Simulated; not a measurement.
# Cd4Ni11CoN4, PBE: a self-consistent calculation at fixed positions

Program: an electronic-structure code (development build), plane waves with its own PAW datasets. The cell is a crystal's, with a point defect. It was generated, and needn't be a real material.

## Input

Lengths are in Å, energies in eV and positions fractional. Keys for the starting density, mixing and convergence are left out.

```yaml
crystal:
  lattice:
    - [3.948637, 3.698795, -3.816742]
    - [-3.893431, 3.883837, 4.05699]
    - [3.98983, 0.147727, 4.005662]
  atoms:
    - { symbol: Cd, position: [0.997464, 0.996109, 0.007759] }
    - { symbol: Cd, position: [0.488846, 0.485994, 0.9909] }
    - { symbol: Cd, position: [0.757533, 0.254118, 0.499531] }
    - { symbol: Cd, position: [0.25236, 0.744128, 0.514471] }
    - { symbol: Ni, position: [0.381878, 0.129296, 0.754006], spin: 2.0 }
    - { symbol: Ni, position: [0.864413, 0.619305, 0.746088], spin: -2.0 }
    - { symbol: Ni, position: [0.131206, 0.37974, 0.25195], spin: 2.0 }
    - { symbol: Ni, position: [0.623672, 0.873408, 0.247155], spin: -2.0 }
    - { symbol: Ni, position: [0.00292, 0.989113, 0.50283], spin: 2.0 }
    - { symbol: Co, position: [0.520868, 0.508359, 0.519106], spin: -3.0 }
    - { symbol: Ni, position: [0.729233, 0.233558, 0.994894], spin: 2.0 }
    - { symbol: Ni, position: [0.246689, 0.746849, 0.001322], spin: -2.0 }
    - { symbol: Ni, position: [0.363288, 0.126731, 0.248879], spin: 2.0 }
    - { symbol: Ni, position: [0.861588, 0.617012, 0.242768], spin: -2.0 }
    - { symbol: Ni, position: [0.135622, 0.377586, 0.737179], spin: 2.0 }
    - { symbol: Ni, position: [0.611817, 0.869756, 0.748943], spin: -2.0 }
    - { symbol: "N", position: [0.250154, 0.245849, 0.48032] }
    - { symbol: "N", position: [0.744345, 0.752774, 0.502536] }
    - { symbol: "N", position: [0.498007, 0.003476, 0.006141] }
    - { symbol: "N", position: [0.992892, 0.500368, 0.989887] }
kpoints:
  mp_grid: { grid: [3, 3, 3], shift: [0.0, 0.0, 0.0] }
magnetization:
  spin_polarized: true
scf:
  occupations: { method: fermi_dirac, width: 0.0623 }
hamiltonian:
  pseudopotentials: { kind: paw }
  xc: pbe
total_charge: -1
basis:
  ecutwfc: 420
```

## Result

- Free energy: -103900.2695 eV per cell, -5195.0135 eV per atom (its zero depends on the PAW datasets)
- Energy extrapolated to zero smearing: -103900.1856 eV per cell
- Valence electrons: 316
- k-points at the start of the run: 14
- Spin: collinear

Electrons near each atom are the smooth valence density's integral over a sphere (radii in Å: Cd 1.40, Ni 1.38, Co 1.39, N 1.02). The spheres may overlap, only waves up to 11 Å⁻¹ are summed, and the values aren't ionic charges. The spin moments are the program's own, from other spheres that don't overlap.

| Atom | Electrons | Spin moment, μB |
|---|---|---|
| Cd 1 | 18.91 | 0.00 |
| Cd 2 | 19.03 | 0.01 |
| Cd 3 | 18.94 | 0.00 |
| Cd 4 | 18.94 | 0.00 |
| Ni 5 | 17.91 | -0.09 |
| Ni 6 | 18.00 | -0.09 |
| Ni 7 | 17.92 | -0.03 |
| Ni 8 | 17.93 | -0.03 |
| Ni 9 | 18.13 | -0.03 |
| Co 10 | 17.29 | -0.96 |
| Ni 11 | 18.31 | -0.09 |
| Ni 12 | 18.07 | -0.10 |
| Ni 13 | 18.13 | 0.00 |
| Ni 14 | 17.84 | -0.06 |
| Ni 15 | 17.82 | -0.07 |
| Ni 16 | 17.93 | -0.03 |
| N 17 | 5.01 | -0.03 |
| N 18 | 5.10 | -0.04 |
| N 19 | 5.10 | -0.03 |
| N 20 | 4.92 | -0.03 |

Long-wave Fourier components of the smooth valence density, as its integral over the cell times exp(-iG·r), in electrons:

| h k l | d, Å | Re | Im |
|---|---|---|---|
| 0 1 0 | 6.357 | -1.00 | 0.39 |
| 1 0 0 | 6.160 | -3.99 | -0.18 |
| 0 0 1 | 5.647 | 0.70 | 3.83 |
| 1 -1 0 | 5.554 | 1.28 | -2.49 |
| 0 1 1 | 4.323 | 0.74 | -5.55 |
| 1 0 1 | 4.253 | -4.33 | -6.50 |
| 0 1 -1 | 4.128 | 3.87 | 1.88 |
| 1 0 -1 | 4.078 | -4.65 | 3.58 |
| 1 -1 -1 | 3.965 | -12.7 | -0.12 |
| 1 -1 1 | 3.955 | -12.2 | -3.93 |
| 1 1 0 | 3.786 | -15.2 | 1.08 |
| 1 -2 0 | 3.371 | 2.98 | 0.69 |
| 2 -1 0 | 3.283 | 7.02 | -1.28 |
| 1 1 1 | 3.225 | 0.08 | 12.8 |

This state isn't known to be the ground state.
